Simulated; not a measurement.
# F6CdSn, PBE: a self-consistent calculation at fixed positions

Program: an electronic-structure code (development build), plane waves with its own PAW datasets. The cell matches entry 1537438 of the Crystallography Open Database, at 0.977 times its volume per atom.

## Input

Lengths are in Å, energies in eV and positions fractional. Keys for the starting density, mixing and convergence are left out.

```yaml
crystal:
  lattice:
    - [5.328681, 0.0, 0.0]
    - [-2.664341, 4.614777, 0.0]
    - [0.0, -3.076515, 4.786218]
  atoms:
    - { symbol: F, position: [0.421, 0.23, 0.249] }
    - { symbol: F, position: [0.019, 0.44, 0.249] }
    - { symbol: F, position: [0.809, 0.828, 0.249] }
    - { symbol: F, position: [0.579, 0.77, 0.751] }
    - { symbol: F, position: [0.981, 0.56, 0.751] }
    - { symbol: F, position: [0.191, 0.172, 0.751] }
    - { symbol: Cd, position: [0.5, 0.0, 0.5] }
    - { symbol: Sn, position: [0.0, 0.0, 0.0] }
kpoints:
  mp_grid: { grid: [4, 5, 4], shift: [0.0, 0.0, 0.0] }
magnetization:
  spin_polarized: false
scf:
  occupations: { method: fermi_dirac }
  lower_state_search: "off"
hamiltonian:
  pseudopotentials: { kind: paw }
  xc: pbe
basis:
  ecutwfc: 420
```

## Result

- Free energy: -19130.3387 eV per cell, -2391.2923 eV per atom (its zero depends on the PAW datasets)
- Energy extrapolated to zero smearing: -19130.3387 eV per cell
- Valence electrons: 76
- k-points at the start of the run: 42
- Spin: not polarised

Electrons near each atom are the smooth valence density's integral over a sphere (radii in Å: F 0.96, Cd 1.40, Sn 1.40). The spheres may overlap, only waves up to 11 Å⁻¹ are summed, and the values aren't ionic charges.

| Atom | Electrons |
|---|---|
| F 1 | 6.67 |
| F 2 | 6.67 |
| F 3 | 6.67 |
| F 4 | 6.67 |
| F 5 | 6.67 |
| F 6 | 6.67 |
| Cd 7 | 18.28 |
| Sn 8 | 12.51 |

Long-wave Fourier components of the smooth valence density, as its integral over the cell times exp(-iG·r), in electrons:

| h k l | d, Å | Re | Im |
|---|---|---|---|
| 0 0 1 | 4.786 | -5.72 | 0.00 |
| 0 1 -1 | 4.393 | 0.11 | 0.00 |
| 1 0 0 | 4.393 | 0.11 | 0.00 |
| 1 -1 0 | 4.393 | 0.11 | 0.00 |
| 0 1 0 | 3.882 | 20.7 | 0.00 |
| 1 0 -1 | 3.882 | 20.7 | 0.00 |
| 1 -1 1 | 3.882 | 20.7 | 0.00 |
| 1 -1 -1 | 2.833 | 24.1 | 0.00 |
| 0 1 -2 | 2.833 | 24.1 | 0.00 |
| 1 0 1 | 2.833 | 24.1 | 0.00 |
| 1 -2 1 | 2.664 | 6.07 | 0.00 |
| 2 -1 0 | 2.664 | 6.07 | 0.00 |
| 1 1 -1 | 2.664 | 6.07 | 0.00 |
| 1 -1 2 | 2.438 | -9.50 | 0.00 |

This state isn't known to be the ground state.
